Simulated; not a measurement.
# GeMn3, PBE: a self-consistent calculation at fixed positions

Program: an electronic-structure code (development build), plane waves with its own PAW datasets. The cell is strained, with displaced atoms. It was generated, and needn't be a real material.

## Input

Lengths are in Å, energies in eV and positions fractional. Keys for the starting density, mixing and convergence are left out.

```yaml
crystal:
  lattice:
    - [3.87188, -0.007469, -0.012323]
    - [-0.007469, 3.87261, 0.004528]
    - [-0.012323, 0.004528, 3.867636]
  atoms:
    - { symbol: Ge, position: [0.990675, 0.013584, 0.969785] }
    - { symbol: Mn, position: [0.988929, 0.48816, 0.503739] }
    - { symbol: Mn, position: [0.488757, 0.993093, 0.517355] }
    - { symbol: Mn, position: [0.482703, 0.492421, 0.018643] }
kpoints:
  mp_grid: { grid: [5, 5, 5], shift: [0.5, 0.5, 0.0] }
magnetization:
  spin_polarized: false
scf:
  occupations: { method: fermi_dirac }
  lower_state_search: "off"
hamiltonian:
  pseudopotentials: { kind: paw }
  xc: pbe
basis:
  ecutwfc: 420
```

## Result

- Free energy: -15989.4935 eV per cell, -3997.3734 eV per atom (its zero depends on the PAW datasets)
- Energy extrapolated to zero smearing: -15989.2836 eV per cell
- Valence electrons: 59
- k-points at the start of the run: 63
- Spin: not polarised

Electrons near each atom are the smooth valence density's integral over a sphere (radii in Å: Ge 1.40, Mn 1.40). The spheres may overlap, only waves up to 11 Å⁻¹ are summed, and the values aren't ionic charges.

| Atom | Electrons |
|---|---|
| Ge 1 | 13.10 |
| Mn 2 | 14.45 |
| Mn 3 | 14.46 |
| Mn 4 | 14.43 |

Long-wave Fourier components of the smooth valence density, as the integral over the cell of the density times exp(-iG·r), in electrons:

| h k l | d, Å | Re | Im |
|---|---|---|---|
| 0 1 0 | 3.873 | -0.97 | -1.88 |
| 1 0 0 | 3.872 | -0.91 | -0.67 |
| 0 0 1 | 3.868 | -1.17 | 2.27 |
| 1 0 -1 | 2.745 | -0.56 | -2.56 |
| 1 -1 0 | 2.743 | -0.73 | 1.71 |
| 0 1 1 | 2.740 | -0.63 | 2.80 |
| 0 1 -1 | 2.733 | -0.76 | -4.63 |
| 1 1 0 | 2.733 | -0.57 | -1.24 |
| 1 0 1 | 2.728 | -0.89 | 1.50 |
| 1 -1 -1 | 2.244 | 32.7 | 2.40 |
| 1 1 -1 | 2.235 | 31.9 | 3.76 |
| 1 -1 1 | 2.231 | 32.2 | 1.21 |
| 1 1 1 | 2.229 | 32.5 | 2.64 |
| 0 2 0 | 1.936 | 28.4 | 1.17 |

This state isn't known to be the ground state. Spin polarisation was switched off, and a magnetic state may lie much lower.
